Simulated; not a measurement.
# B4Er2C4, PBE: a self-consistent calculation at fixed positions

Program: an electronic-structure code (development build), plane waves with its own PAW datasets. The cell is strained, with displaced atoms. It was generated, and needn't be a real material.

## Input

Lengths are in Å, energies in eV and positions fractional. Keys for the starting density, mixing and convergence are left out.

```yaml
crystal:
  lattice:
    - [5.273909, -0.053747, -0.062874]
    - [-0.053747, 5.147703, 0.003345]
    - [-0.041341, 0.002199, 3.366147]
  atoms:
    - { symbol: B, position: [0.356038, 0.863738, 0.490777] }
    - { symbol: B, position: [0.136358, 0.332103, 0.497704] }
    - { symbol: B, position: [0.614254, 0.17203, 0.507057] }
    - { symbol: B, position: [0.852066, 0.620158, 0.497219] }
    - { symbol: Er, position: [0.989778, 0.988795, 0.027084] }
    - { symbol: Er, position: [0.521159, 0.486124, 0.086993] }
    - { symbol: C, position: [0.160366, 0.657694, 0.5122] }
    - { symbol: C, position: [0.344936, 0.13825, 0.470639] }
    - { symbol: C, position: [0.806614, 0.336762, 0.56116] }
    - { symbol: C, position: [0.64855, 0.818979, 0.521756] }
kpoints:
  mp_grid: { grid: [4, 4, 5], shift: [0.5, 0.5, 0.0] }
magnetization:
  spin_polarized: false
scf:
  occupations: { method: fermi_dirac }
  lower_state_search: "off"
hamiltonian:
  pseudopotentials: { kind: paw }
  xc: pbe
basis:
  ecutwfc: 420
```

## Result

- Free energy: -25799.7691 eV per cell, -2579.9769 eV per atom (its zero depends on the PAW datasets)
- Energy extrapolated to zero smearing: -25799.2900 eV per cell
- Valence electrons: 72
- k-points at the start of the run: 40
- Spin: not polarised

Electrons near each atom are the smooth valence density's integral over a sphere (radii in Å: B 1.15, Er 1.40, C 1.06). The spheres may overlap, only waves up to 11 Å⁻¹ are summed, and the values aren't ionic charges.

| Atom | Electrons |
|---|---|
| B 1 | 4.37 |
| B 2 | 3.58 |
| B 3 | 4.48 |
| B 4 | 4.13 |
| Er 5 | 20.28 |
| Er 6 | 20.55 |
| C 7 | 4.30 |
| C 8 | 4.75 |
| C 9 | 4.65 |
| C 10 | 4.30 |

Long-wave Fourier components of the smooth valence density, as its integral over the cell times exp(-iG·r), in electrons:

| h k l | d, Å | Re | Im |
|---|---|---|---|
| 1 0 0 | 5.272 | -1.13 | 3.78 |
| 0 1 0 | 5.147 | -0.22 | -0.57 |
| 1 -1 0 | 3.721 | 26.3 | -5.36 |
| 1 1 0 | 3.645 | 27.0 | 0.24 |
| 0 0 1 | 3.365 | 11.7 | -9.85 |
| 1 0 -1 | 2.868 | 3.10 | -2.84 |
| 0 1 1 | 2.818 | 1.49 | 4.13 |
| 0 1 -1 | 2.816 | 2.25 | -4.28 |
| 1 0 1 | 2.806 | 2.56 | 7.80 |
| 2 0 0 | 2.636 | 21.2 | -2.40 |
| 0 2 0 | 2.573 | 20.9 | 3.53 |
| 1 -1 -1 | 2.518 | 29.1 | 8.15 |
| 1 1 -1 | 2.493 | 26.3 | 9.93 |
| 1 -1 1 | 2.474 | 24.8 | -10.7 |

This state isn't known to be the ground state.
